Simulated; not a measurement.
# Li4O8W2, r2SCAN: a self-consistent calculation at fixed positions

Program: an electronic-structure code (development build), plane waves with its own PAW datasets. The cell is strained, with displaced atoms. It was generated, and needn't be a real material.

## Input

Lengths are in Å, energies in eV and positions fractional. Keys for the starting density, mixing and convergence are left out.

```yaml
crystal:
  lattice:
    - [5.003678, 3.190917, 0.007742]
    - [4.870884, -2.973071, 0.137712]
    - [-0.024787, 0.110224, -4.897582]
  atoms:
    - { symbol: Li, position: [0.191238, 0.4655, 0.805446] }
    - { symbol: Li, position: [0.536843, 0.823445, 0.686414] }
    - { symbol: Li, position: [0.825222, 0.516977, 0.195834] }
    - { symbol: Li, position: [0.456611, 0.19863, 0.287995] }
    - { symbol: O, position: [0.475523, 0.230757, 0.617902] }
    - { symbol: O, position: [0.784586, 0.506681, 0.86632] }
    - { symbol: O, position: [0.527064, 0.770332, 0.366208] }
    - { symbol: O, position: [0.222718, 0.477986, 0.103668] }
    - { symbol: O, position: [0.036336, 0.172171, 0.451495] }
    - { symbol: O, position: [0.808068, 0.975423, 0.063661] }
    - { symbol: O, position: [0.965935, 0.822296, 0.552651] }
    - { symbol: O, position: [0.18647, 0.032256, 0.954875] }
    - { symbol: W, position: [0.805305, 0.19618, 0.763257] }
    - { symbol: W, position: [0.168668, 0.82522, 0.249025] }
kpoints:
  mp_grid: { grid: [4, 4, 4], shift: [0.5, 0.5, 0.0] }
magnetization:
  spin_polarized: false
scf:
  occupations: { method: fermi_dirac }
  lower_state_search: "off"
hamiltonian:
  pseudopotentials: { kind: paw }
  xc: r2scan
basis:
  ecutwfc: 500
```

## Result

- Free energy: -26171.0627 eV per cell, -1869.3616 eV per atom (its zero depends on the PAW datasets)
- Energy extrapolated to zero smearing: -26171.0627 eV per cell
- Valence electrons: 88
- k-points at the start of the run: 32
- Spin: not polarised

Electrons near each atom are the smooth valence density's integral over a sphere (radii in Å: Li 1.40, O 0.95, W 1.40). The spheres may overlap, only waves up to 11 Å⁻¹ are summed, and the values aren't ionic charges.

| Atom | Electrons |
|---|---|
| Li 1 | 5.09 |
| Li 2 | 4.20 |
| Li 3 | 4.17 |
| Li 4 | 4.27 |
| O 5 | 5.71 |
| O 6 | 5.85 |
| O 7 | 5.69 |
| O 8 | 5.79 |
| O 9 | 5.76 |
| O 10 | 5.71 |
| O 11 | 5.76 |
| O 12 | 5.71 |
| W 13 | 12.97 |
| W 14 | 12.83 |

Long-wave Fourier components of the smooth valence density, as its integral over the cell times exp(-iG·r), in electrons:

| h k l | d, Å | Re | Im |
|---|---|---|---|
| 1 0 0 | 5.329 | 12.3 | 0.48 |
| 0 1 0 | 5.122 | 11.7 | -1.63 |
| 1 1 0 | 4.933 | 13.9 | 0.44 |
| 0 0 1 | 4.893 | 1.18 | -0.32 |
| 1 0 1 | 3.654 | -11.1 | -1.00 |
| 0 1 -1 | 3.626 | -21.7 | 0.78 |
| 1 0 -1 | 3.557 | 20.3 | 0.46 |
| 1 1 -1 | 3.511 | 0.09 | 0.33 |
| 0 1 1 | 3.456 | 11.4 | -3.32 |
| 1 1 1 | 3.438 | 0.36 | 0.20 |
| 1 -1 0 | 3.078 | -1.01 | -1.16 |
| 2 1 0 | 2.955 | 15.8 | 0.32 |
| 1 2 0 | 2.849 | 14.3 | -0.46 |
| 2 0 0 | 2.664 | -5.45 | -1.06 |

This state isn't known to be the ground state.
